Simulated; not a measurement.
# P4Cu2Y2, PBE: a self-consistent calculation at fixed positions

Program: an electronic-structure code (development build), plane waves with its own PAW datasets. The cell is strained, with displaced atoms. It was generated, and needn't be a real material.

## Input

Lengths are in Å, energies in eV and positions fractional. Keys for the starting density, mixing and convergence are left out.

```yaml
crystal:
  lattice:
    - [2.623188, 2.59714, -0.048862]
    - [2.566123, -2.540684, 0.02468]
    - [0.044312, 0.133324, -9.936713]
  atoms:
    - { symbol: P, position: [0.234538, 0.291378, 0.010084] }
    - { symbol: P, position: [0.730545, 0.672147, 0.988425] }
    - { symbol: Cu, position: [0.219349, 0.216923, 0.465923], spin: 1, spin_axis: [0.00446, 0.01342, -0.9999] }
    - { symbol: Cu, position: [0.753618, 0.774138, 0.495459], spin: 1, spin_axis: [0.00446, 0.01342, -0.9999] }
    - { symbol: "Y", position: [0.263394, 0.767566, 0.760402] }
    - { symbol: "Y", position: [0.754684, 0.235609, 0.242473] }
    - { symbol: P, position: [0.251205, 0.729598, 0.316808] }
    - { symbol: P, position: [0.804095, 0.223626, 0.64934] }
kpoints:
  mp_grid: { grid: [5, 5, 2], shift: [0.5, 0.0, 0.5] }
magnetization:
  noncollinear: true
  spin_orbit: false
scf:
  occupations: { method: fermi_dirac }
hamiltonian:
  pseudopotentials: { kind: paw }
  xc: pbe
basis:
  ecutwfc: 420
```

## Result

- Free energy: -23976.5372 eV per cell, -2997.0672 eV per atom (its zero depends on the PAW datasets)
- Energy extrapolated to zero smearing: -23976.5225 eV per cell
- Valence electrons: 80
- k-points at the start of the run: 25
- Spin: spinor wavefunctions, with every site's spin moment under 0.01 μB

Electrons near each atom are the smooth valence density's integral over a sphere (radii in Å: P 1.39, Cu 1.40, Y 1.40). The spheres may overlap, only waves up to 11 Å⁻¹ are summed, and the values aren't ionic charges.

| Atom | Electrons |
|---|---|
| P 1 | 4.60 |
| P 2 | 4.60 |
| Cu 3 | 19.00 |
| Cu 4 | 18.91 |
| Y 5 | 8.99 |
| Y 6 | 9.13 |
| P 7 | 4.94 |
| P 8 | 4.85 |

Long-wave Fourier components of the smooth valence density, as its integral over the cell times exp(-iG·r), in electrons:

| h k l | d, Å | Re | Im |
|---|---|---|---|
| 0 0 1 | 9.934 | -30.8 | -4.92 |
| 0 0 2 | 4.967 | 19.9 | 7.66 |
| 1 0 0 | 3.690 | 3.83 | 0.20 |
| 0 1 0 | 3.611 | 5.26 | -0.08 |
| 1 0 1 | 3.489 | 1.33 | -1.80 |
| 1 0 -1 | 3.430 | -8.85 | -0.39 |
| 0 1 -1 | 3.408 | 3.96 | -0.08 |
| 0 1 1 | 3.379 | -18.0 | -0.21 |
| 0 0 3 | 3.311 | -20.9 | -8.85 |
| 1 0 2 | 3.000 | 11.7 | 2.61 |
| 0 1 -2 | 2.939 | 2.16 | -0.19 |
| 1 0 -2 | 2.926 | -5.63 | 1.62 |
| 0 1 2 | 2.902 | 3.50 | 1.59 |
| 1 1 0 | 2.594 | -17.0 | -4.10 |

This state isn't known to be the ground state.
